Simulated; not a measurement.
# Ni4Bi2, PBE: a self-consistent calculation at fixed positions

Program: an electronic-structure code (development build), plane waves with its own PAW datasets. The cell is a known structure type with other elements put in, then strained and with its atoms displaced. It was generated, and needn't be a real material.

## Input

Lengths are in Å, energies in eV and positions fractional. Keys for the starting density, mixing and convergence are left out.

```yaml
crystal:
  lattice:
    - [0.075645, 4.125233, -0.056804]
    - [4.218781, 0.075645, -0.005567]
    - [2.157036, 2.200669, -7.670248]
  atoms:
    - { symbol: Ni, position: [0.510146, 0.027856, 0.984216] }
    - { symbol: Ni, position: [0.996678, 0.476348, 0.016495] }
    - { symbol: Ni, position: [0.339955, 0.334545, 0.311933] }
    - { symbol: Ni, position: [0.659338, 0.710092, 0.616964] }
    - { symbol: Bi, position: [0.163814, 0.129596, 0.72293] }
    - { symbol: Bi, position: [0.873538, 0.800204, 0.284446] }
kpoints:
  mp_grid: { grid: [5, 5, 3], shift: [0.5, 0.0, 0.0] }
magnetization:
  spin_polarized: false
scf:
  occupations: { method: fermi_dirac }
  lower_state_search: "off"
hamiltonian:
  pseudopotentials: { kind: paw }
  xc: pbe
basis:
  ecutwfc: 420
```

## Result

- Free energy: -48148.0932 eV per cell, -8024.6822 eV per atom (its zero depends on the PAW datasets)
- Energy extrapolated to zero smearing: -48147.9690 eV per cell
- Valence electrons: 102
- k-points at the start of the run: 38
- Spin: not polarised

Electrons near each atom are the smooth valence density's integral over a sphere (radii in Å: Ni 1.38, Bi 1.40). The spheres may overlap, only waves up to 11 Å⁻¹ are summed, and the values aren't ionic charges.

| Atom | Electrons |
|---|---|
| Ni 1 | 17.12 |
| Ni 2 | 17.13 |
| Ni 3 | 17.15 |
| Ni 4 | 17.21 |
| Bi 5 | 12.73 |
| Bi 6 | 12.83 |

Long-wave Fourier components of the smooth valence density, as its integral over the cell times exp(-iG·r), in electrons:

| h k l | d, Å | Re | Im |
|---|---|---|---|
| 0 0 1 | 7.637 | 9.77 | -4.32 |
| 0 1 1 | 4.067 | -1.45 | -0.21 |
| 0 1 0 | 4.063 | -1.44 | -1.00 |
| 1 0 1 | 4.007 | 1.85 | -6.29 |
| 1 0 0 | 3.953 | -4.11 | -0.19 |
| 0 0 2 | 3.818 | 2.14 | -3.70 |
| 0 1 2 | 3.251 | 13.5 | 7.32 |
| 1 0 2 | 3.247 | 10.1 | 9.87 |
| 0 1 -1 | 3.244 | 10.0 | -21.1 |
| 1 0 -1 | 3.163 | 12.5 | -0.70 |
| 1 1 1 | 3.002 | 15.5 | 4.55 |
| 1 -1 0 | 2.896 | 13.7 | -0.94 |
| 1 1 2 | 2.814 | -40.9 | -3.60 |
| 1 1 0 | 2.775 | -45.6 | 2.42 |

This state isn't known to be the ground state.
